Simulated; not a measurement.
# LaBi2S4I, a composed functional +U: a self-consistent calculation at fixed positions

Program: an electronic-structure code (development build), plane waves with its own PAW datasets. The cell is a known structure type with other elements put in, at an estimated volume. It was generated, and needn't be a real material.

## Input

Lengths are in Å, energies in eV and positions fractional. Keys for the starting density, mixing and convergence are left out.

```yaml
crystal:
  lattice:
    - [4.401646, 0.0, 0.0]
    - [0.0, 4.401646, 0.0]
    - [0.0, 0.0, 10.622918]
  atoms:
    - { symbol: La, position: [0.0, 0.0, 0.0] }
    - { symbol: Bi, position: [0.5, 0.5, 0.7344] }
    - { symbol: Bi, position: [0.5, 0.5, 0.2656] }
    - { symbol: S, position: [0.5, 0.0, 0.847] }
    - { symbol: S, position: [0.0, 0.5, 0.847] }
    - { symbol: S, position: [0.5, 0.0, 0.153] }
    - { symbol: S, position: [0.0, 0.5, 0.153] }
    - { symbol: I, position: [0.0, 0.0, 0.5] }
kpoints:
  mp_grid: { grid: [4, 4, 2], shift: [0.5, 0.5, 0.5] }
magnetization:
  spin_polarized: false
scf:
  occupations: { method: fermi_dirac }
  lower_state_search: "off"
hamiltonian:
  pseudopotentials: { kind: paw }
  xc: { exchange: r2scan, correlation: pbesol }
  hubbard:
    projectors: all-electron-ortho-atomic
    sites: [{ species: La, l: f, u_eff: 4.07 }]
total_charge: -2
basis:
  ecutwfc: 500
```

## Result

- Free energy: -42283.8896 eV per cell, -5285.4862 eV per atom (its zero depends on the PAW datasets)
- Energy extrapolated to zero smearing: -42283.8379 eV per cell
- Valence electrons: 84
- k-points at the start of the run: 3
- Spin: not polarised

Electrons near each atom are the smooth valence density's integral over a sphere (radii in Å: La 1.40, Bi 1.40, S 1.32, I 1.40). The spheres may overlap, only waves up to 11 Å⁻¹ are summed, and the values aren't ionic charges.

| Atom | Electrons |
|---|---|
| La 1 | 8.54 |
| Bi 2 | 13.05 |
| Bi 3 | 13.05 |
| S 4 | 5.76 |
| S 5 | 5.76 |
| S 6 | 5.76 |
| S 7 | 5.76 |
| I 8 | 15.21 |

Eigenvalues of the Hubbard occupation matrices (for one spin):

- La 1 4f: 0.01 0.01 0.01 0.01 0.02 0.02 0.05

Long-wave Fourier components of the smooth valence density, as its integral over the cell times exp(-iG·r), in electrons:

| h k l | d, Å | Re | Im |
|---|---|---|---|
| 0 0 1 | 10.623 | 3.94 | 0.00 |
| 0 0 2 | 5.311 | -7.67 | 0.00 |
| 0 1 0 | 4.402 | -1.69 | 0.00 |
| 1 0 0 | 4.402 | -1.69 | 0.00 |
| 0 1 1 | 4.066 | -4.42 | 0.00 |
| 0 1 -1 | 4.066 | -4.42 | 0.00 |
| 1 0 1 | 4.066 | -4.42 | 0.00 |
| 1 0 -1 | 4.066 | -4.42 | 0.00 |
| 0 0 3 | 3.541 | -14.4 | 0.00 |
| 0 1 2 | 3.389 | 33.4 | 0.00 |
| 0 1 -2 | 3.389 | 33.4 | 0.00 |
| 1 0 2 | 3.389 | 33.4 | 0.00 |
| 1 0 -2 | 3.389 | 33.4 | 0.00 |
| 1 1 0 | 3.112 | 19.6 | 0.00 |

This state isn't known to be the ground state.
